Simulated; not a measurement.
# Re2O12Sr4Zn2, a composed functional: a self-consistent calculation at fixed positions

Program: an electronic-structure code (development build), plane waves with its own PAW datasets. The cell is disordered. It was generated, and needn't be a real material.

## Input

Lengths are in Å, energies in eV and positions fractional. Keys for the starting density, mixing and convergence are left out.

```yaml
crystal:
  lattice:
    - [7.883351, -0.283484, -0.137882]
    - [0.066823, 5.466754, -1.528499]
    - [0.893683, -0.197899, 6.226879]
  atoms:
    - { symbol: Re, position: [0.201234, 0.552416, 0.806426] }
    - { symbol: Re, position: [0.910525, 0.335457, 0.944748] }
    - { symbol: O, position: [0.004072, 0.881515, 0.033827] }
    - { symbol: O, position: [0.964559, 0.662604, 0.441222] }
    - { symbol: O, position: [0.060733, 0.410794, 0.228547] }
    - { symbol: O, position: [0.168035, 0.798288, 0.152173] }
    - { symbol: O, position: [0.608728, 0.02503, 0.434729] }
    - { symbol: O, position: [0.297597, 0.588866, 0.190391] }
    - { symbol: O, position: [0.803123, 0.573923, 0.281431] }
    - { symbol: O, position: [0.353203, 0.030574, 0.544346] }
    - { symbol: O, position: [0.140942, 0.511772, 0.469388] }
    - { symbol: O, position: [0.137001, 0.835175, 0.641795] }
    - { symbol: O, position: [0.82224, 0.481771, 0.684592] }
    - { symbol: O, position: [0.532741, 0.228061, 0.684052] }
    - { symbol: Sr, position: [0.281452, 0.113265, 0.965023] }
    - { symbol: Sr, position: [0.506875, 0.446293, 0.394528] }
    - { symbol: Sr, position: [0.993483, 0.108676, 0.449377] }
    - { symbol: Sr, position: [0.555143, 0.656447, 0.937618] }
    - { symbol: Zn, position: [0.74688, 0.060306, 0.148699] }
    - { symbol: Zn, position: [0.868941, 0.85272, 0.767795] }
kpoints:
  mp_grid: { grid: [3, 4, 3], shift: [0.0, 0.5, 0.0] }
magnetization:
  spin_polarized: false
scf:
  occupations: { method: fermi_dirac }
  lower_state_search: "off"
hamiltonian:
  pseudopotentials: { kind: paw }
  xc: { exchange: { rpbe: 0.58, rpw86: 0.42 }, correlation: lyp }
basis:
  ecutwfc: 420
```

## Result

- Free energy: -49538.4020 eV per cell, -2476.9201 eV per atom (its zero depends on the PAW datasets)
- Energy extrapolated to zero smearing: -49538.2069 eV per cell
- Valence electrons: 166
- k-points at the start of the run: 18
- Spin: not polarised

Electrons near each atom are the smooth valence density's integral over a sphere (radii in Å: Re 1.40, O 0.95, Sr 1.40, Zn 1.40). The spheres may overlap, only waves up to 11 Å⁻¹ are summed, and the values aren't ionic charges.

| Atom | Electrons |
|---|---|
| Re 1 | 13.44 |
| Re 2 | 13.42 |
| O 3 | 5.63 |
| O 4 | 5.51 |
| O 5 | 5.62 |
| O 6 | 5.56 |
| O 7 | 5.48 |
| O 8 | 5.56 |
| O 9 | 5.52 |
| O 10 | 5.35 |
| O 11 | 5.58 |
| O 12 | 5.54 |
| O 13 | 5.61 |
| O 14 | 5.47 |
| Sr 15 | 8.22 |
| Sr 16 | 8.12 |
| Sr 17 | 8.22 |
| Sr 18 | 8.21 |
| Zn 19 | 11.55 |
| Zn 20 | 11.73 |

Long-wave Fourier components of the smooth valence density, as its integral over the cell times exp(-iG·r), in electrons:

| h k l | d, Å | Re | Im |
|---|---|---|---|
| 1 0 0 | 7.825 | 29.3 | -0.51 |
| 0 0 1 | 5.966 | 6.29 | 4.59 |
| 0 1 0 | 5.423 | -9.19 | 5.16 |
| 1 0 1 | 5.062 | 11.3 | 4.98 |
| 0 1 -1 | 4.775 | 4.36 | 2.08 |
| 1 1 0 | 4.500 | 4.50 | 19.3 |
| 1 0 -1 | 4.480 | 2.88 | -0.66 |
| 1 -1 0 | 4.416 | -12.4 | 1.45 |
| 1 -1 1 | 4.236 | 12.6 | 19.9 |
| 1 1 -1 | 3.933 | 9.13 | -4.31 |
| 2 0 0 | 3.913 | -1.57 | 3.18 |
| 0 1 1 | 3.528 | -2.94 | 0.13 |
| 2 0 1 | 3.479 | -23.5 | 7.44 |
| 1 1 1 | 3.327 | 6.77 | -11.7 |

This state isn't known to be the ground state.
